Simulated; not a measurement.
# GdCuGa3, a composed functional: a self-consistent calculation at fixed positions

Program: an electronic-structure code (development build), plane waves with its own PAW datasets. The cell is strained, with displaced atoms. It was generated, and needn't be a real material.

## Input

Lengths are in Å, energies in eV and positions fractional. Keys for the starting density, mixing and convergence are left out.

```yaml
crystal:
  lattice:
    - [0.001193, 4.016239, 0.002774]
    - [4.031605, 0.001193, 0.001309]
    - [2.014726, 2.005169, -5.140811]
  atoms:
    - { symbol: Gd, position: [0.162071, 0.062592, 0.827324] }
    - { symbol: Cu, position: [0.530438, 0.588044, 0.949513] }
    - { symbol: Ga, position: [0.909761, 0.315378, 0.257435] }
    - { symbol: Ga, position: [0.324295, 0.851898, 0.316838] }
    - { symbol: Ga, position: [0.73068, 0.703833, 0.50206] }
kpoints:
  mp_grid: { grid: [5, 5, 4], shift: [0.0, 0.5, 0.0] }
magnetization:
  spin_polarized: false
scf:
  occupations: { method: fermi_dirac, width: 0.1486 }
  lower_state_search: standard
hamiltonian:
  pseudopotentials: { kind: paw }
  xc: { exchange: r2scan, correlation: pbesol }
basis:
  ecutwfc: 500
```

## Result

- Free energy: -27372.3408 eV per cell, -5474.4682 eV per atom (its zero depends on the PAW datasets)
- Energy extrapolated to zero smearing: -27372.1907 eV per cell
- Valence electrons: 76
- k-points at the start of the run: 51
- Spin: not polarised

Electrons near each atom are the smooth valence density's integral over a sphere (radii in Å: Gd 1.40, Cu 1.40, Ga 1.40). The spheres may overlap, only waves up to 11 Å⁻¹ are summed, and the values aren't ionic charges.

| Atom | Electrons |
|---|---|
| Gd 1 | 15.95 |
| Cu 2 | 18.88 |
| Ga 3 | 12.42 |
| Ga 4 | 12.53 |
| Ga 5 | 12.79 |

Long-wave Fourier components of the smooth valence density, as its integral over the cell times exp(-iG·r), in electrons:

| h k l | d, Å | Re | Im |
|---|---|---|---|
| 0 0 1 | 5.143 | 6.80 | -3.14 |
| 0 1 0 | 3.754 | -3.02 | 12.3 |
| 0 1 1 | 3.753 | -7.31 | -2.56 |
| 1 0 0 | 3.743 | -6.39 | -1.04 |
| 1 0 1 | 3.739 | -3.68 | -12.3 |
| 1 1 1 | 2.846 | 12.9 | -7.05 |
| 1 -1 0 | 2.845 | 14.1 | 1.15 |
| 0 1 -1 | 2.613 | -5.72 | -7.98 |
| 0 1 2 | 2.611 | -22.0 | 22.7 |
| 1 0 -1 | 2.609 | -11.9 | -3.24 |
| 1 0 2 | 2.606 | -8.68 | 9.30 |
| 0 0 2 | 2.571 | 0.31 | 22.2 |
| 1 1 0 | 2.492 | 8.55 | -36.3 |
| 1 -1 -1 | 2.490 | 4.25 | -20.5 |

This state isn't known to be the ground state.
